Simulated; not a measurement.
# CGe, PBE: a self-consistent calculation at fixed positions

Program: an electronic-structure code (development build), plane waves with its own PAW datasets. The system is an isolated atom, molecule or cluster in a periodic box.

## Input

Lengths are in Å, energies in eV and positions fractional. Keys for the starting density, mixing and convergence are left out.

```yaml
crystal:
  lattice:
    - [9.06825, 0.0, 0.0]
    - [0.0, 9.490187, 0.0]
    - [0.0, 0.0, 10.3984]
  atoms:
    - { symbol: C, position: [0.507628301, 0.46882114, 0.587669774], spin: 2.0 }
    - { symbol: Ge, position: [0.492371699, 0.53117886, 0.412330226], spin: 0.0 }
kpoints:
  mp_grid: { grid: [1, 1, 1], shift: [0.0, 0.0, 0.0] }
magnetization:
  spin_polarized: true
scf:
  occupations: { method: gaussian, width: 0.0307 }
hamiltonian:
  pseudopotentials: { kind: paw }
  xc: pbe
basis:
  ecutwfc: 420
```

## Result

- Free energy: -4538.5025 eV per cell, -2269.2512 eV per atom (its zero depends on the PAW datasets)
- Energy extrapolated to zero smearing: -4538.5025 eV per cell
- Valence electrons: 18
- k-points at the start of the run: 1
- Spin: collinear
- Total spin moment of the cell: about 2.0 μB

Electrons near each atom are the smooth valence density's integral over a sphere (radii in Å: C 1.06, Ge 1.40). The spheres may overlap, only waves up to 11 Å⁻¹ are summed, and the values aren't ionic charges. The spin moments are the program's own, from other spheres that don't overlap.

| Atom | Electrons | Spin moment, μB |
|---|---|---|
| C 1 | 3.21 | 0.86 |
| Ge 2 | 12.68 | 0.09 |

Long-wave Fourier components of the smooth valence density, as its integral over the cell times exp(-iG·r), in electrons:

| h k l | d, Å | Re | Im |
|---|---|---|---|
| 0 0 1 | 10.398 | -14.7 | -4.82 |
| 0 1 0 | 9.490 | -16.7 | 1.79 |
| 1 0 0 | 9.068 | -17.0 | -0.44 |
| 0 1 1 | 7.010 | 15.3 | 3.12 |
| 0 1 -1 | 7.010 | 12.1 | -6.06 |
| 1 0 1 | 6.834 | 13.5 | 5.03 |
| 1 0 -1 | 6.834 | 14.3 | -4.30 |
| 1 1 0 | 6.556 | 16.1 | -1.32 |
| 1 -1 0 | 6.556 | 15.6 | 2.14 |
| 1 1 1 | 5.546 | -14.4 | -3.42 |
| 1 1 -1 | 5.546 | -12.0 | 5.59 |
| 1 -1 1 | 5.546 | -10.9 | -6.16 |
| 1 -1 -1 | 5.546 | -14.7 | 2.62 |
| 0 0 2 | 5.199 | 6.98 | 7.58 |

This state isn't known to be the ground state.
